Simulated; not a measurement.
# GeCu2S4Cd, r2SCAN: a self-consistent calculation at fixed positions

Program: an electronic-structure code (development build), plane waves with its own PAW datasets. The cell is a known structure type with other elements put in, then strained and with its atoms displaced. It was generated, and needn't be a real material.

## Input

Lengths are in Å, energies in eV and positions fractional. Keys for the starting density, mixing and convergence are left out.

```yaml
crystal:
  lattice:
    - [0.036139, 5.650032, 0.009466]
    - [5.554789, 0.036139, 0.000981]
    - [2.794521, 2.833985, -5.379651]
  atoms:
    - { symbol: Ge, position: [0.52471, 0.523992, 0.963173] }
    - { symbol: Cu, position: [0.226133, 0.767254, 0.504704] }
    - { symbol: Cu, position: [0.760027, 0.27391, 0.472416] }
    - { symbol: S, position: [0.421427, 0.426006, 0.73075] }
    - { symbol: S, position: [0.606631, 0.115536, 0.270545] }
    - { symbol: S, position: [0.89709, 0.823474, 0.727772] }
    - { symbol: S, position: [0.150582, 0.609165, 0.270951] }
    - { symbol: Cd, position: [0.03631, 0.991306, 0.972484] }
kpoints:
  mp_grid: { grid: [4, 4, 4], shift: [0.5, 0.0, 0.0] }
magnetization:
  spin_polarized: false
scf:
  occupations: { method: cold, width: 0.2967 }
  lower_state_search: "off"
hamiltonian:
  pseudopotentials: { kind: paw }
  xc: r2scan
basis:
  ecutwfc: 500
```

## Result

- Free energy: -29459.6707 eV per cell, -3682.4588 eV per atom (its zero depends on the PAW datasets)
- Energy extrapolated to zero smearing: -29459.6707 eV per cell
- Valence electrons: 96
- k-points at the start of the run: 32
- Spin: not polarised

Electrons near each atom are the smooth valence density's integral over a sphere (radii in Å: Ge 1.40, Cu 1.40, S 1.32, Cd 1.40). The spheres may overlap, only waves up to 11 Å⁻¹ are summed, and the values aren't ionic charges.

| Atom | Electrons |
|---|---|
| Ge 1 | 13.13 |
| Cu 2 | 19.08 |
| Cu 3 | 18.43 |
| S 4 | 5.49 |
| S 5 | 5.32 |
| S 6 | 5.76 |
| S 7 | 5.38 |
| Cd 8 | 18.64 |

Long-wave Fourier components of the smooth valence density, as the integral over the cell of the density times exp(-iG·r), in electrons:

| h k l | d, Å | Re | Im |
|---|---|---|---|
| 0 0 1 | 5.385 | -7.95 | 3.18 |
| 1 0 0 | 5.010 | 7.22 | -2.07 |
| 1 0 1 | 4.996 | 3.66 | -1.35 |
| 0 1 0 | 4.937 | 2.42 | 4.59 |
| 0 1 1 | 4.936 | 0.08 | 0.83 |
| 1 1 1 | 3.987 | -5.30 | -0.34 |
| 1 -1 0 | 3.936 | -6.13 | -10.7 |
| 1 1 0 | 3.208 | 53.7 | 3.18 |
| 1 1 2 | 3.200 | 52.4 | -5.35 |
| 1 -1 -1 | 3.181 | 49.6 | -16.4 |
| 1 -1 1 | 3.174 | 54.2 | 19.0 |
| 1 0 -1 | 3.035 | -1.53 | -1.85 |
| 1 0 2 | 3.025 | 2.57 | -1.84 |
| 0 1 -1 | 3.015 | 9.45 | 2.25 |

This state isn't known to be the ground state.
